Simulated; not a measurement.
# Au2Se8Cu2, PBE: a self-consistent calculation at fixed positions

Program: an electronic-structure code (development build), plane waves with its own PAW datasets. The cell is strained, with displaced atoms. It was generated, and needn't be a real material.

## Input

Lengths are in Å, energies in eV and positions fractional. Keys for the starting density, mixing and convergence are left out.

```yaml
crystal:
  lattice:
    - [4.334366, -0.010182, -0.045585]
    - [-0.01756, 7.272266, 0.024868]
    - [-0.55758, 0.028109, 8.049618]
  atoms:
    - { symbol: Au, position: [0.510269, 0.973841, 0.984456] }
    - { symbol: Au, position: [0.510959, 0.48122, 2.7e-05] }
    - { symbol: Se, position: [0.079619, 0.258385, 0.60345] }
    - { symbol: Se, position: [0.884248, 0.744828, 0.358401] }
    - { symbol: Se, position: [0.438035, 0.984546, 0.704008] }
    - { symbol: Se, position: [0.590328, 0.517411, 0.300984] }
    - { symbol: Se, position: [0.639184, 0.986594, 0.333871] }
    - { symbol: Se, position: [0.366538, 0.506879, 0.67918] }
    - { symbol: Cu, position: [0.015067, 0.221539, 0.352588] }
    - { symbol: Cu, position: [0.062827, 0.773315, 0.650392] }
    - { symbol: Se, position: [0.129254, 0.236561, 0.071286] }
    - { symbol: Se, position: [0.827299, 0.716761, 0.945835] }
kpoints:
  mp_grid: { grid: [4, 3, 3], shift: [0.0, 0.0, 0.5] }
magnetization:
  spin_polarized: false
scf:
  occupations: { method: fermi_dirac }
  lower_state_search: "off"
hamiltonian:
  pseudopotentials: { kind: paw }
  xc: pbe
basis:
  ecutwfc: 420
```

## Result

- Free energy: -83298.4946 eV per cell, -6941.5412 eV per atom (its zero depends on the PAW datasets)
- Energy extrapolated to zero smearing: -83298.4641 eV per cell
- Valence electrons: 204
- k-points at the start of the run: 19
- Spin: not polarised

Electrons near each atom are the smooth valence density's integral over a sphere (radii in Å: Au 1.40, Se 1.40, Cu 1.40). The spheres may overlap, only waves up to 11 Å⁻¹ are summed, and the values aren't ionic charges.

| Atom | Electrons |
|---|---|
| Au 1 | 18.02 |
| Au 2 | 18.10 |
| Se 3 | 15.39 |
| Se 4 | 15.70 |
| Se 5 | 15.24 |
| Se 6 | 15.30 |
| Se 7 | 15.35 |
| Se 8 | 15.14 |
| Cu 9 | 19.03 |
| Cu 10 | 18.69 |
| Se 11 | 15.04 |
| Se 12 | 15.33 |

Long-wave Fourier components of the smooth valence density, as its integral over the cell times exp(-iG·r), in electrons:

| h k l | d, Å | Re | Im |
|---|---|---|---|
| 0 0 1 | 8.043 | -3.08 | -1.41 |
| 0 1 0 | 7.272 | 2.62 | 5.52 |
| 0 1 1 | 5.412 | -23.3 | 3.30 |
| 0 1 -1 | 5.376 | 13.6 | 0.43 |
| 1 0 0 | 4.321 | -1.65 | 0.81 |
| 0 0 2 | 4.022 | 2.31 | 3.00 |
| 1 0 -1 | 3.939 | -67.0 | 12.8 |
| 1 -1 0 | 3.722 | 32.4 | 12.4 |
| 1 1 0 | 3.708 | -26.3 | -6.23 |
| 1 0 1 | 3.686 | 0.39 | 0.43 |
| 0 2 0 | 3.636 | -3.40 | 0.74 |
| 0 1 2 | 3.529 | -13.3 | 0.10 |
| 0 1 -2 | 3.509 | 9.27 | -13.7 |
| 1 -1 -1 | 3.474 | -6.40 | 10.7 |

This state isn't known to be the ground state.
